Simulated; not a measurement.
# NiF2N2, r2SCAN +U: a self-consistent calculation at fixed positions

Program: an electronic-structure code (development build), plane waves with its own PAW datasets. The cell is a known structure type with other elements put in, then strained and with its atoms displaced. It was generated, and needn't be a real material.

## Input

Lengths are in Å, energies in eV and positions fractional. Keys for the starting density, mixing and convergence are left out.

```yaml
crystal:
  lattice:
    - [0.00155, 2.938325, -0.00182]
    - [2.937525, 0.00155, 0.000112]
    - [1.469347, 1.473044, -5.026318]
  atoms:
    - { symbol: Ni, position: [0.009601, 0.976638, 0.006413], spin: 2.0 }
    - { symbol: F, position: [0.275131, 0.336824, 0.303588], spin: 0.0 }
    - { symbol: F, position: [0.670315, 0.67577, 0.693877], spin: 0.0 }
    - { symbol: "N", position: [0.130736, 0.160178, 0.71043], spin: 0.0 }
    - { symbol: "N", position: [0.894597, 0.879222, 0.307837], spin: 0.0 }
kpoints:
  mp_grid: { grid: [6, 6, 4], shift: [0.5, 0.5, 0.0] }
magnetization:
  spin_polarized: true
scf:
  occupations: { method: fermi_dirac }
hamiltonian:
  pseudopotentials: { kind: paw }
  xc: r2scan
  hubbard:
    projectors: all-electron-ortho-atomic
    sites: [{ species: Ni, l: d, u_eff: 6.85 }]
basis:
  ecutwfc: 500
```

## Result

- Free energy: -8215.0907 eV per cell, -1643.0181 eV per atom (its zero depends on the PAW datasets)
- Energy extrapolated to zero smearing: -8215.0586 eV per cell
- Valence electrons: 42
- k-points at the start of the run: 72
- Spin: collinear
- Total spin moment of the cell: about 2.6 μB

Electrons near each atom are the smooth valence density's integral over a sphere (radii in Å: Ni 1.38, F 0.96, N 1.02). The spheres may overlap, only waves up to 11 Å⁻¹ are summed, and the values aren't ionic charges. The spin moments are the program's own, from other spheres that don't overlap.

| Atom | Electrons | Spin moment, μB |
|---|---|---|
| Ni 1 | 19.79 | -0.30 |
| F 2 | 6.64 | 0.28 |
| F 3 | 6.62 | 0.33 |
| N 4 | 4.91 | 0.73 |
| N 5 | 4.87 | 0.76 |

Eigenvalues of the Hubbard occupation matrices (spin up; spin down):

- Ni 1 3d: 0.59 0.73 0.83 0.99 1.00; 0.76 0.87 0.88 0.99 0.99

Long-wave Fourier components of the smooth valence density, as its integral over the cell times exp(-iG·r), in electrons:

| h k l | d, Å | Re | Im |
|---|---|---|---|
| 0 0 1 | 5.026 | 9.17 | -0.49 |
| 1 0 1 | 2.821 | 7.71 | -3.08 |
| 0 1 0 | 2.820 | 11.8 | 1.63 |
| 0 1 1 | 2.820 | 9.53 | 0.99 |
| 1 0 0 | 2.819 | 14.2 | -1.70 |
| 0 0 2 | 2.513 | 0.49 | -0.64 |
| 1 0 2 | 2.210 | 14.1 | 0.61 |
| 0 1 -1 | 2.209 | 15.5 | 1.95 |
| 0 1 2 | 2.209 | 15.2 | 1.53 |
| 1 0 -1 | 2.208 | 16.0 | 1.25 |
| 1 1 1 | 2.079 | 22.5 | 0.51 |
| 1 -1 0 | 2.076 | 22.7 | -0.33 |
| 1 1 2 | 1.921 | 8.72 | 0.62 |
| 1 1 0 | 1.920 | 4.89 | 0.30 |

This state isn't known to be the ground state.
